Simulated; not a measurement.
# Mn4V2Ga2, r2SCAN +U: a self-consistent calculation at fixed positions

Program: an electronic-structure code (development build), plane waves with its own PAW datasets. The cell is strained, with displaced atoms. It was generated, and needn't be a real material.

## Input

Lengths are in Å, energies in eV and positions fractional. Keys for the starting density, mixing and convergence are left out.

```yaml
crystal:
  lattice:
    - [-2.97787, 0.040209, 3.106005]
    - [3.092007, -0.006282, 3.220142]
    - [-0.046491, 6.15262, 0.033927]
  atoms:
    - { symbol: Mn, position: [0.968866, 0.481894, 0.266672] }
    - { symbol: Mn, position: [0.479626, 0.943257, 0.760489] }
    - { symbol: Mn, position: [0.007532, 0.506652, 0.736042] }
    - { symbol: Mn, position: [0.482214, 0.999909, 0.277174] }
    - { symbol: V, position: [0.98443, 0.046158, 0.487278] }
    - { symbol: V, position: [0.525609, 0.503266, 0.015042] }
    - { symbol: Ga, position: [0.066804, 0.983934, 0.000792] }
    - { symbol: Ga, position: [0.474684, 0.552293, 0.484081] }
kpoints:
  mp_grid: { grid: [4, 4, 3], shift: [0.5, 0.0, 0.5] }
magnetization:
  spin_polarized: false
scf:
  occupations: { method: fermi_dirac }
  lower_state_search: "off"
hamiltonian:
  pseudopotentials: { kind: paw }
  xc: r2scan
  hubbard:
    projectors: all-electron-ortho-atomic
    sites:
      - { species: Mn, l: d, u_eff: 4.5 }
      - { species: V, l: d, u_eff: 2.95 }
basis:
  ecutwfc: 500
```

## Result

- Free energy: -29003.8601 eV per cell, -3625.4825 eV per atom (its zero depends on the PAW datasets)
- Energy extrapolated to zero smearing: -29003.7891 eV per cell
- Valence electrons: 112
- k-points at the start of the run: 24
- Spin: not polarised

Electrons near each atom are the smooth valence density's integral over a sphere (radii in Å: Mn 1.40, V 1.40, Ga 1.40). The spheres may overlap, only waves up to 11 Å⁻¹ are summed, and the values aren't ionic charges.

| Atom | Electrons |
|---|---|
| Mn 1 | 14.63 |
| Mn 2 | 14.56 |
| Mn 3 | 14.43 |
| Mn 4 | 14.63 |
| V 5 | 12.21 |
| V 6 | 12.04 |
| Ga 7 | 12.25 |
| Ga 8 | 12.43 |

Eigenvalues of the Hubbard occupation matrices (for one spin):

- Mn 1 3d: 0.14 0.21 0.84 0.85 0.89
- Mn 2 3d: 0.10 0.14 0.88 0.89 0.89
- Mn 3 3d: 0.08 0.13 0.88 0.88 0.91
- Mn 4 3d: 0.15 0.17 0.86 0.87 0.89
- V 5 3d: 0.17 0.20 0.44 0.54 0.61
- V 6 3d: 0.15 0.19 0.36 0.58 0.64

Long-wave Fourier components of the smooth valence density, as the integral over the cell of the density times exp(-iG·r), in electrons:

| h k l | d, Å | Re | Im |
|---|---|---|---|
| 0 0 1 | 6.152 | -4.01 | -3.09 |
| 0 1 0 | 4.460 | -0.58 | 5.31 |
| 1 0 0 | 4.299 | -0.79 | -4.56 |
| 0 1 -1 | 3.617 | 7.77 | 0.68 |
| 0 1 1 | 3.605 | -3.63 | 1.48 |
| 1 0 1 | 3.555 | 2.51 | -0.80 |
| 1 0 -1 | 3.493 | -3.46 | -3.07 |
| 1 1 0 | 3.161 | -6.11 | -16.4 |
| 0 0 2 | 3.076 | -6.31 | 6.84 |
| 1 -1 0 | 3.033 | -9.55 | 2.18 |
| 1 1 1 | 2.825 | 1.89 | -2.81 |
| 1 1 -1 | 2.799 | 3.50 | 0.68 |
| 1 -1 1 | 2.737 | -0.34 | -14.0 |
| 1 -1 -1 | 2.704 | 6.90 | -9.78 |

A later search on this cell and these settings reached a state 7.0 meV per atom lower, so the state above isn't the ground state. Spin polarisation was switched off, and a magnetic state may lie much lower.
